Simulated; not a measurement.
# Ba2CuWO6, a composed functional: a self-consistent calculation at fixed positions

Program: an electronic-structure code (development build), plane waves with its own PAW datasets. The cell is a slab in vacuum. It was generated, and needn't be a real material.

## Input

Lengths are in Å, energies in eV and positions fractional. Keys for the starting density, mixing and convergence are left out.

```yaml
crystal:
  lattice:
    - [5.528362, 0.0, 0.0]
    - [-2.532588, 9.652346, 0.0]
    - [0.0, 0.0, 18.93603956]
  atoms:
    - { symbol: Ba, position: [0.09824, 0.55968, 0.5177078] }
    - { symbol: Ba, position: [0.720728, 0.819156, 0.45087458] }
    - { symbol: Cu, position: [0.904552, 0.192706, 0.48039586], spin: 0.11 }
    - { symbol: W, position: [0.279545, 0.934191, 0.5511205], spin: 3.0 }
    - { symbol: O, position: [0.20139, 0.324366, 0.4488795] }
    - { symbol: O, position: [0.12181, 0.066496, 0.51543742] }
    - { symbol: O, position: [0.612737, 0.048303, 0.51728256] }
    - { symbol: O, position: [0.698603, 0.308269, 0.4545492] }
    - { symbol: O, position: [0.597205, 0.546418, 0.50619811] }
    - { symbol: O, position: [0.229399, 0.823837, 0.46269197] }
kpoints:
  mp_grid: { grid: [4, 2, 1], shift: [0.0, 0.0, 0.0] }
magnetization:
  spin_polarized: true
scf:
  occupations: { method: fermi_dirac }
  lower_state_search: "off"
hamiltonian:
  pseudopotentials: { kind: paw }
  xc: { exchange: { slater: 0.26, rpw86: 0.74 }, correlation: pbesol }
efield:
  axis: 3
  dipole_correction: true
basis:
  ecutwfc: 420
```

## Result

- Free energy: -32269.9145 eV per cell, -3226.9914 eV per atom (its zero depends on the PAW datasets)
- Valence electrons: 89
- Spin: collinear
- Total spin moment of the cell: about 0.6 μB

Electrons near each atom are the smooth valence density's integral over a sphere (radii in Å: Ba 1.40, Cu 1.40, W 1.40, O 0.95). The spheres may overlap, only waves up to 11 Å⁻¹ are summed, and the values aren't ionic charges. The spin moments are the program's own, from other spheres that don't overlap.

| Atom | Electrons | Spin moment, μB |
|---|---|---|
| Ba 1 | 7.32 | 0.02 |
| Ba 2 | 7.33 | 0.01 |
| Cu 3 | 18.88 | -0.02 |
| W 4 | 12.50 | 0.50 |
| O 5 | 5.32 | -0.40 |
| O 6 | 5.58 | 0.00 |
| O 7 | 5.55 | 0.02 |
| O 8 | 5.30 | -0.50 |
| O 9 | 5.38 | -0.33 |
| O 10 | 5.60 | 0.06 |

Long-wave Fourier components of the smooth valence density, as its integral over the cell times exp(-iG·r), in electrons:

| h k l | d, Å | Re | Im |
|---|---|---|---|
| 0 0 1 | 18.936 | -85.6 | -3.36 |
| 0 1 0 | 9.652 | 16.8 | -9.24 |
| 0 0 2 | 9.468 | 76.2 | 6.46 |
| 0 1 1 | 8.600 | -19.6 | 12.3 |
| 0 1 -1 | 8.600 | -12.4 | 6.75 |
| 0 1 2 | 6.759 | 20.5 | -15.1 |
| 0 1 -2 | 6.759 | 6.95 | -5.22 |
| 0 0 3 | 6.312 | -62.8 | -8.96 |
| 1 0 0 | 5.347 | 11.9 | -0.99 |
| 0 1 3 | 5.283 | -19.9 | 16.9 |
| 0 1 -3 | 5.283 | -1.48 | 4.64 |
| 1 -1 0 | 5.280 | -10.5 | 8.55 |
| 1 0 1 | 5.146 | -6.66 | -1.34 |
| 1 0 -1 | 5.146 | -16.8 | 2.34 |

This state isn't known to be the ground state.
